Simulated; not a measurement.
# YInFe2O5, PBE: a self-consistent calculation at fixed positions

Program: an electronic-structure code (development build), plane waves with its own PAW datasets. The cell is a slab in vacuum. It was generated, and needn't be a real material.

## Input

Lengths are in Å, energies in eV and positions fractional. Keys for the starting density, mixing and convergence are left out.

```yaml
crystal:
  lattice:
    - [5.291857, 0.0, 0.0]
    - [-0.192928, -7.248907, 0.0]
    - [0.0, 0.0, 13.314232]
  atoms:
    - { symbol: "Y", position: [0.62671, 0.509753, 0.14741] }
    - { symbol: In, position: [0.623742, 0.009435, 0.148354] }
    - { symbol: Fe, position: [0.129727, 0.265802, 0.15268] }
    - { symbol: Fe, position: [0.12969, 0.745333, 0.148264] }
    - { symbol: O, position: [0.121295, 0.00728, 0.146764] }
    - { symbol: O, position: [0.377201, 0.315764, 0.051145] }
    - { symbol: O, position: [0.375938, 0.689887, 0.048861] }
    - { symbol: O, position: [0.87067, 0.313895, 0.049815] }
    - { symbol: O, position: [0.87309, 0.687184, 0.050402] }
kpoints:
  mp_grid: { grid: [4, 3, 1], shift: [0.0, 0.0, 0.0] }
magnetization:
  spin_polarized: false
scf:
  occupations: { method: fermi_dirac }
  lower_state_search: "off"
hamiltonian:
  pseudopotentials: { kind: paw }
  xc: pbe
basis:
  ecutwfc: 420
```

## Result

- Free energy: -21235.7448 eV per cell, -2359.5272 eV per atom (its zero depends on the PAW datasets)
- Energy extrapolated to zero smearing: -21235.4776 eV per cell
- Valence electrons: 86
- k-points at the start of the run: 7
- Spin: not polarised

Electrons near each atom are the smooth valence density's integral over a sphere (radii in Å: Y 1.40, In 1.40, Fe 1.40, O 0.95). The spheres may overlap, only waves up to 11 Å⁻¹ are summed, and the values aren't ionic charges.

| Atom | Electrons |
|---|---|
| Y 1 | 8.98 |
| In 2 | 11.19 |
| Fe 3 | 15.85 |
| Fe 4 | 15.89 |
| O 5 | 5.57 |
| O 6 | 5.43 |
| O 7 | 5.43 |
| O 8 | 5.40 |
| O 9 | 5.45 |

Long-wave Fourier components of the smooth valence density, as its integral over the cell times exp(-iG·r), in electrons:

| h k l | d, Å | Re | Im |
|---|---|---|---|
| 0 0 1 | 13.314 | 58.4 | -55.5 |
| 0 1 0 | 7.249 | -2.85 | -0.22 |
| 0 0 2 | 6.657 | 2.16 | -66.1 |
| 0 1 1 | 6.367 | -5.33 | -1.95 |
| 0 1 -1 | 6.367 | -4.31 | 2.44 |
| 1 0 0 | 5.290 | 9.99 | -11.0 |
| 1 0 1 | 4.916 | -3.41 | -14.4 |
| 1 0 -1 | 4.916 | 14.7 | 2.06 |
| 0 1 2 | 4.903 | -8.64 | 0.23 |
| 0 1 -2 | 4.903 | -8.46 | 1.65 |
| 0 0 3 | 4.438 | -34.2 | -32.9 |
| 1 -1 0 | 4.328 | 0.73 | -0.82 |
| 1 1 0 | 4.220 | 0.86 | -0.78 |
| 1 0 2 | 4.142 | -13.6 | -5.42 |

This state isn't known to be the ground state.
